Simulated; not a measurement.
# Zr2Pd2, PBE: a self-consistent calculation at fixed positions

Program: an electronic-structure code (development build), plane waves with its own PAW datasets. The cell is disordered. It was generated, and needn't be a real material.

## Input

Lengths are in Å, energies in eV and positions fractional. Keys for the starting density, mixing and convergence are left out.

```yaml
crystal:
  lattice:
    - [4.841657, -0.92415, -0.423249]
    - [-0.06356, 3.057437, -0.536288]
    - [-0.71511, 1.181399, 5.414478]
  atoms:
    - { symbol: Zr, position: [0.745556, 0.367346, 0.678525] }
    - { symbol: Zr, position: [0.794627, 0.93735, 0.163581] }
    - { symbol: Pd, position: [0.315739, 0.472257, 0.271026] }
    - { symbol: Pd, position: [0.204939, 0.919001, 0.59594] }
kpoints:
  mp_grid: { grid: [4, 6, 4], shift: [0.0, 0.5, 0.5] }
magnetization:
  spin_polarized: false
scf:
  occupations: { method: fermi_dirac }
  lower_state_search: "off"
hamiltonian:
  pseudopotentials: { kind: paw }
  xc: pbe
basis:
  ecutwfc: 420
```

## Result

- Free energy: -22313.6986 eV per cell, -5578.4246 eV per atom (its zero depends on the PAW datasets)
- Energy extrapolated to zero smearing: -22313.6396 eV per cell
- Valence electrons: 60
- k-points at the start of the run: 48
- Spin: not polarised

Electrons near each atom are the smooth valence density's integral over a sphere (radii in Å: Zr 1.40, Pd 1.40). The spheres may overlap, only waves up to 11 Å⁻¹ are summed, and the values aren't ionic charges.

| Atom | Electrons |
|---|---|
| Zr 1 | 10.11 |
| Zr 2 | 10.09 |
| Pd 3 | 17.43 |
| Pd 4 | 17.45 |

Long-wave Fourier components of the smooth valence density, as the integral over the cell of the density times exp(-iG·r), in electrons:

| h k l | d, Å | Re | Im |
|---|---|---|---|
| 0 0 1 | 5.414 | -14.1 | -6.19 |
| 1 0 0 | 4.711 | 0.35 | -11.0 |
| 1 0 -1 | 4.081 | 4.46 | 7.55 |
| 1 0 1 | 3.189 | -6.11 | 16.6 |
| 0 1 0 | 3.049 | 0.15 | 1.59 |
| 1 -1 0 | 2.806 | 3.20 | -1.15 |
| 0 0 2 | 2.707 | -12.0 | -15.7 |
| 0 1 -1 | 2.660 | -2.63 | -9.73 |
| 0 1 1 | 2.652 | -1.99 | 6.99 |
| 1 -1 -1 | 2.650 | -16.5 | 23.7 |
| 1 0 -2 | 2.642 | 3.14 | 5.17 |
| 2 0 -1 | 2.383 | -4.65 | 3.56 |
| 1 1 0 | 2.368 | 11.5 | 3.96 |
| 1 -1 1 | 2.358 | 21.8 | -1.88 |

This state isn't known to be the ground state.
